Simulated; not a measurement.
# K2Zn2Sb2, PBE0: a self-consistent calculation at fixed positions

Program: an electronic-structure code (development build), plane waves with its own PAW datasets. The cell is strained, with displaced atoms. It was generated, and needn't be a real material.

## Input

Lengths are in Å, energies in eV and positions fractional. Keys for the starting density, mixing and convergence are left out.

```yaml
crystal:
  lattice:
    - [4.450489, -0.064411, 0.019021]
    - [-2.281026, 4.08695, -0.050842]
    - [0.043992, -0.110379, 10.689397]
  atoms:
    - { symbol: K, position: [0.96529, 0.985594, 0.007064] }
    - { symbol: K, position: [0.969857, 0.949928, 0.490073] }
    - { symbol: Zn, position: [0.318044, 0.654883, 0.755011] }
    - { symbol: Zn, position: [0.698172, 0.362366, 0.245154] }
    - { symbol: Sb, position: [0.313992, 0.676534, 0.256426] }
    - { symbol: Sb, position: [0.663264, 0.324158, 0.758514] }
kpoints:
  mp_grid: { grid: [4, 3, 1], shift: [0, 0, 0] }
magnetization:
  spin_polarized: false
scf:
  occupations: { method: gaussian, width: 0.0154 }
hamiltonian:
  pseudopotentials: { kind: paw }
  xc: pbe0
basis:
  ecutwfc: 420
```

## Result

The hybrid ran on the mesh above. Its free energy and density were then corrected to a 5×5×2 mesh, by adding the change that a PBE run showed between the two meshes.

- Free energy: -22694.2889 eV per cell, -3782.3815 eV per atom (its zero depends on the PAW datasets)
- Valence electrons: 72
- k-points at the start of the run: 7
- Spin: not polarised

Electrons near each atom are the smooth valence density's integral over a sphere (radii in Å: K 1.40, Zn 1.40, Sb 1.40). The spheres may overlap, only waves up to 11 Å⁻¹ are summed, and the values aren't ionic charges.

| Atom | Electrons |
|---|---|
| K 1 | 7.85 |
| K 2 | 7.82 |
| Zn 3 | 11.20 |
| Zn 4 | 11.25 |
| Sb 5 | 13.25 |
| Sb 6 | 13.21 |

Long-wave Fourier components of the smooth valence density, as the integral over the cell of the density times exp(-iG·r), in electrons:

| h k l | d, Å | Re | Im |
|---|---|---|---|
| 0 0 1 | 10.688 | 0.92 | -0.88 |
| 0 0 2 | 5.344 | -31.7 | 2.63 |
| 0 1 0 | 4.053 | -9.41 | 3.17 |
| 1 -1 0 | 3.947 | -10.5 | -0.96 |
| 1 0 0 | 3.855 | -4.77 | 2.10 |
| 0 1 -1 | 3.815 | -4.39 | -2.34 |
| 0 1 1 | 3.764 | 4.01 | -2.02 |
| 1 -1 1 | 3.723 | 0.56 | 1.28 |
| 1 -1 -1 | 3.683 | -1.12 | 0.14 |
| 1 0 -1 | 3.629 | 0.69 | 3.82 |
| 1 0 1 | 3.623 | -1.40 | -1.77 |
| 0 0 3 | 3.562 | -2.04 | -1.77 |
| 0 1 -2 | 3.261 | 30.4 | 2.13 |
| 1 -1 2 | 3.201 | 30.0 | -0.03 |

This state isn't known to be the ground state.
